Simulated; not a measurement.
# Mg2Ge2Li, PBE0: a self-consistent calculation at fixed positions

Program: an electronic-structure code (development build), plane waves with its own PAW datasets. The cell is a known structure type with other elements put in, at an estimated volume. It was generated, and needn't be a real material.

## Input

Lengths are in Å, energies in eV and positions fractional. Keys for the starting density, mixing and convergence are left out.

```yaml
crystal:
  lattice:
    - [4.035192, 0.0, 0.0]
    - [-2.017596, 3.494579, 0.0]
    - [0.0, 0.0, 6.638514]
  atoms:
    - { symbol: Mg, position: [0.3333, 0.6667, 0.6308] }
    - { symbol: Mg, position: [0.6667, 0.3333, 0.3692] }
    - { symbol: Ge, position: [0.6667, 0.3333, 0.7471] }
    - { symbol: Ge, position: [0.3333, 0.6667, 0.2529] }
    - { symbol: Li, position: [0.0, 0.0, 0.0] }
kpoints:
  mp_grid: { grid: [3, 3, 2], shift: [0, 0, 0] }
magnetization:
  spin_polarized: false
scf:
  occupations: { method: fermi_dirac }
hamiltonian:
  pseudopotentials: { kind: paw }
  xc: pbe0
basis:
  ecutwfc: 420
```

## Result

The hybrid ran on the mesh above. Its free energy and density were then corrected to a 5×5×3 mesh, by adding the change that a PBE run showed between the two meshes.

- Free energy: -12643.1058 eV per cell, -2528.6212 eV per atom (its zero depends on the PAW datasets)
- Valence electrons: 51
- k-points at the start of the run: 8
- Spin: not polarised

Electrons near each atom are the smooth valence density's integral over a sphere (radii in Å: Mg 1.40, Ge 1.40, Li 1.40). The spheres may overlap, only waves up to 11 Å⁻¹ are summed, and the values aren't ionic charges.

| Atom | Electrons |
|---|---|
| Mg 1 | 9.35 |
| Mg 2 | 9.35 |
| Ge 3 | 12.99 |
| Ge 4 | 12.99 |
| Li 5 | 2.50 |

Long-wave Fourier components of the smooth valence density, as its integral over the cell times exp(-iG·r), in electrons:

| h k l | d, Å | Re | Im |
|---|---|---|---|
| 0 0 1 | 6.638 | -10.2 | 0.00 |
| 0 1 0 | 3.495 | -16.0 | 0.00 |
| 1 0 0 | 3.495 | -16.0 | 0.00 |
| 1 -1 0 | 3.495 | -16.0 | 0.00 |
| 0 0 2 | 3.319 | -19.7 | 0.00 |
| 0 1 1 | 3.092 | 14.9 | 0.00 |
| 0 1 -1 | 3.092 | -0.96 | 0.00 |
| 1 0 1 | 3.092 | -0.96 | 0.00 |
| 1 0 -1 | 3.092 | 14.9 | 0.00 |
| 1 -1 1 | 3.092 | 14.9 | 0.00 |
| 1 -1 -1 | 3.092 | -0.97 | 0.00 |
| 0 1 2 | 2.407 | 20.8 | 0.00 |
| 0 1 -2 | 2.407 | 0.02 | 0.00 |
| 1 0 2 | 2.407 | 0.02 | 0.00 |

This state isn't known to be the ground state.
